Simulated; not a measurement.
# Pt3In, PBE: a self-consistent calculation at fixed positions

Program: an electronic-structure code (development build), plane waves with its own PAW datasets. The cell is strained, with displaced atoms. It was generated, and needn't be a real material.

## Input

Lengths are in Å, energies in eV and positions fractional. Keys for the starting density, mixing and convergence are left out.

```yaml
crystal:
  lattice:
    - [4.119839, -0.020462, -0.10621]
    - [-0.020462, 3.91598, -0.065091]
    - [-0.10621, -0.065091, 4.155962]
  atoms:
    - { symbol: Pt, position: [0.485198, 0.503815, 0.000316] }
    - { symbol: Pt, position: [0.004071, 0.497016, 0.490011] }
    - { symbol: Pt, position: [0.507291, 0.01092, 0.523608] }
    - { symbol: In, position: [0.035083, 0.022501, 0.002304] }
kpoints:
  mp_grid: { grid: [5, 5, 4], shift: [0.0, 0.0, 0.5] }
magnetization:
  spin_polarized: false
scf:
  occupations: { method: fermi_dirac }
  lower_state_search: "off"
hamiltonian:
  pseudopotentials: { kind: paw }
  xc: pbe
basis:
  ecutwfc: 420
```

## Result

- Free energy: -43168.0603 eV per cell, -10792.0151 eV per atom (its zero depends on the PAW datasets)
- Energy extrapolated to zero smearing: -43168.0102 eV per cell
- Valence electrons: 67
- k-points at the start of the run: 50
- Spin: not polarised

Electrons near each atom are the smooth valence density's integral over a sphere (radii in Å: Pt 1.40, In 1.40). The spheres may overlap, only waves up to 11 Å⁻¹ are summed, and the values aren't ionic charges.

| Atom | Electrons |
|---|---|
| Pt 1 | 16.99 |
| Pt 2 | 16.97 |
| Pt 3 | 16.97 |
| In 4 | 11.64 |

Long-wave Fourier components of the smooth valence density, as its integral over the cell times exp(-iG·r), in electrons:

| h k l | d, Å | Re | Im |
|---|---|---|---|
| 0 0 1 | 4.150 | -4.03 | 1.00 |
| 1 0 0 | 4.116 | -4.34 | -3.07 |
| 0 1 0 | 3.914 | -4.19 | -2.14 |
| 1 0 -1 | 3.001 | -3.45 | -0.51 |
| 0 1 -1 | 2.895 | -3.22 | -2.00 |
| 1 -1 0 | 2.853 | -3.22 | 0.87 |
| 1 0 1 | 2.850 | -3.49 | -5.02 |
| 1 1 0 | 2.820 | -3.52 | -0.58 |
| 0 1 1 | 2.802 | -2.95 | 2.18 |
| 1 1 -1 | 2.399 | 30.8 | -1.73 |
| 1 -1 -1 | 2.364 | 30.4 | 1.12 |
| 1 -1 1 | 2.338 | 30.0 | -0.48 |
| 1 1 1 | 2.271 | 28.3 | -3.12 |
| 0 0 2 | 2.075 | 25.0 | -1.30 |

This state isn't known to be the ground state.
